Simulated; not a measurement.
# F6PdO2, r2SCAN: a self-consistent calculation at fixed positions

Program: an electronic-structure code (development build), plane waves with its own PAW datasets. The cell is a known structure type with other elements put in, then strained and with its atoms displaced. It was generated, and needn't be a real material.

## Input

Lengths are in Å, energies in eV and positions fractional. Keys for the starting density, mixing and convergence are left out.

```yaml
crystal:
  lattice:
    - [4.993147, 0.017467, 0.076631]
    - [-1.032359, 4.806389, -0.097694]
    - [0.011409, -1.09233, 5.029417]
  atoms:
    - { symbol: F, position: [0.09573, 0.780263, 0.689108] }
    - { symbol: F, position: [0.932941, 0.256707, 0.335143] }
    - { symbol: F, position: [0.28854, 0.950641, 0.216239] }
    - { symbol: F, position: [0.687796, 0.071929, 0.787948] }
    - { symbol: Pd, position: [0.980926, 0.990906, 0.996499] }
    - { symbol: O, position: [0.538653, 0.416608, 0.547349] }
    - { symbol: O, position: [0.45354, 0.582133, 0.417714] }
    - { symbol: F, position: [0.216842, 0.320829, 0.911465] }
    - { symbol: F, position: [0.778514, 0.677842, 0.091098] }
kpoints:
  mp_grid: { grid: [4, 4, 4], shift: [0.5, 0.0, 0.5] }
magnetization:
  spin_polarized: false
scf:
  occupations: { method: fermi_dirac, width: 0.0274 }
  lower_state_search: "off"
hamiltonian:
  pseudopotentials: { kind: paw }
  xc: r2scan
basis:
  ecutwfc: 500
```

## Result

- Free energy: -12964.2961 eV per cell, -1440.4773 eV per atom (its zero depends on the PAW datasets)
- Energy extrapolated to zero smearing: -12964.2790 eV per cell
- Valence electrons: 72
- k-points at the start of the run: 32
- Spin: not polarised

Electrons near each atom are the smooth valence density's integral over a sphere (radii in Å: F 0.96, Pd 1.40, O 0.95). The spheres may overlap, only waves up to 11 Å⁻¹ are summed, and the values aren't ionic charges.

| Atom | Electrons |
|---|---|
| F 1 | 6.66 |
| F 2 | 6.58 |
| F 3 | 6.59 |
| F 4 | 6.59 |
| Pd 5 | 18.03 |
| O 6 | 5.49 |
| O 7 | 5.49 |
| F 8 | 6.60 |
| F 9 | 6.67 |

Long-wave Fourier components of the smooth valence density, as its integral over the cell times exp(-iG·r), in electrons:

| h k l | d, Å | Re | Im |
|---|---|---|---|
| 0 0 1 | 5.009 | 13.4 | -0.39 |
| 1 0 0 | 4.883 | 14.3 | 0.20 |
| 0 1 0 | 4.683 | 12.8 | -0.21 |
| 0 1 -1 | 3.894 | 17.0 | -0.57 |
| 1 -1 0 | 3.799 | 16.4 | -0.19 |
| 1 0 -1 | 3.554 | 17.5 | 1.36 |
| 1 0 1 | 3.442 | 16.0 | 1.88 |
| 1 -1 1 | 3.292 | 14.1 | -1.27 |
| 0 1 1 | 3.087 | 17.1 | 3.26 |
| 1 1 0 | 3.075 | 15.3 | 0.80 |
| 1 1 -1 | 2.846 | 12.9 | 1.48 |
| 1 -1 -1 | 2.817 | 13.5 | 1.61 |
| 0 0 2 | 2.505 | 4.00 | 2.53 |
| 0 1 -2 | 2.455 | -19.0 | 0.39 |

This state isn't known to be the ground state.
